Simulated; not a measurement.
# Se2Pd2O6, RPBE: a self-consistent calculation at fixed positions

Program: an electronic-structure code (development build), plane waves with its own PAW datasets. The cell is strained, with displaced atoms. It was generated, and needn't be a real material.

## Input

Lengths are in Å, energies in eV and positions fractional. Keys for the starting density, mixing and convergence are left out.

```yaml
crystal:
  lattice:
    - [3.792632, 0.022545, 0.020387]
    - [0.037205, 6.13919, 0.037769]
    - [-0.633306, 0.031755, 5.946162]
  atoms:
    - { symbol: Se, position: [0.551854, 0.232449, 0.325654] }
    - { symbol: Se, position: [0.420238, 0.773874, 0.684894] }
    - { symbol: Pd, position: [0.045334, 0.992898, 0.006612] }
    - { symbol: Pd, position: [0.028405, 0.514827, 0.991667] }
    - { symbol: O, position: [0.313169, 0.028611, 0.300843] }
    - { symbol: O, position: [0.716662, 0.523646, 0.710455] }
    - { symbol: O, position: [0.716522, 0.933446, 0.717639] }
    - { symbol: O, position: [0.308431, 0.444792, 0.296827] }
    - { symbol: O, position: [0.675617, 0.242383, 0.057857] }
    - { symbol: O, position: [0.271315, 0.740882, 0.933891] }
kpoints:
  mp_grid: { grid: [5, 3, 3], shift: [0.5, 0.0, 0.0] }
magnetization:
  spin_polarized: false
scf:
  occupations: { method: gaussian, width: 0.053 }
  lower_state_search: "off"
hamiltonian:
  pseudopotentials: { kind: paw }
  xc: rpbe
basis:
  ecutwfc: 420
```

## Result

- Free energy: -28312.7797 eV per cell, -2831.2780 eV per atom (its zero depends on the PAW datasets)
- Energy extrapolated to zero smearing: -28312.7797 eV per cell
- Valence electrons: 104
- k-points at the start of the run: 23
- Spin: not polarised

Electrons near each atom are the smooth valence density's integral over a sphere (radii in Å: Se 1.40, Pd 1.40, O 0.95). The spheres may overlap, only waves up to 11 Å⁻¹ are summed, and the values aren't ionic charges.

| Atom | Electrons |
|---|---|
| Se 1 | 17.89 |
| Se 2 | 17.44 |
| Pd 3 | 17.84 |
| Pd 4 | 18.05 |
| O 5 | 6.00 |
| O 6 | 5.64 |
| O 7 | 6.06 |
| O 8 | 5.92 |
| O 9 | 5.77 |
| O 10 | 6.15 |

Long-wave Fourier components of the smooth valence density, as its integral over the cell times exp(-iG·r), in electrons:

| h k l | d, Å | Re | Im |
|---|---|---|---|
| 0 1 0 | 6.138 | 3.37 | 2.25 |
| 0 0 1 | 5.949 | 23.9 | 1.06 |
| 0 1 1 | 4.298 | -33.2 | 1.22 |
| 0 1 -1 | 4.247 | 30.6 | 4.36 |
| 1 0 0 | 3.773 | -4.59 | -7.95 |
| 1 0 -1 | 3.342 | 37.7 | -7.47 |
| 1 1 0 | 3.234 | 10.1 | 2.67 |
| 1 -1 0 | 3.196 | -16.1 | -6.00 |
| 0 2 0 | 3.069 | 8.57 | 2.09 |
| 1 0 1 | 3.050 | 24.6 | -2.33 |
| 0 0 2 | 2.975 | 0.84 | 2.72 |
| 1 1 -1 | 2.941 | -14.1 | 0.96 |
| 1 -1 -1 | 2.929 | 13.9 | 0.60 |
| 1 1 1 | 2.750 | 25.0 | 2.05 |

This state isn't known to be the ground state.
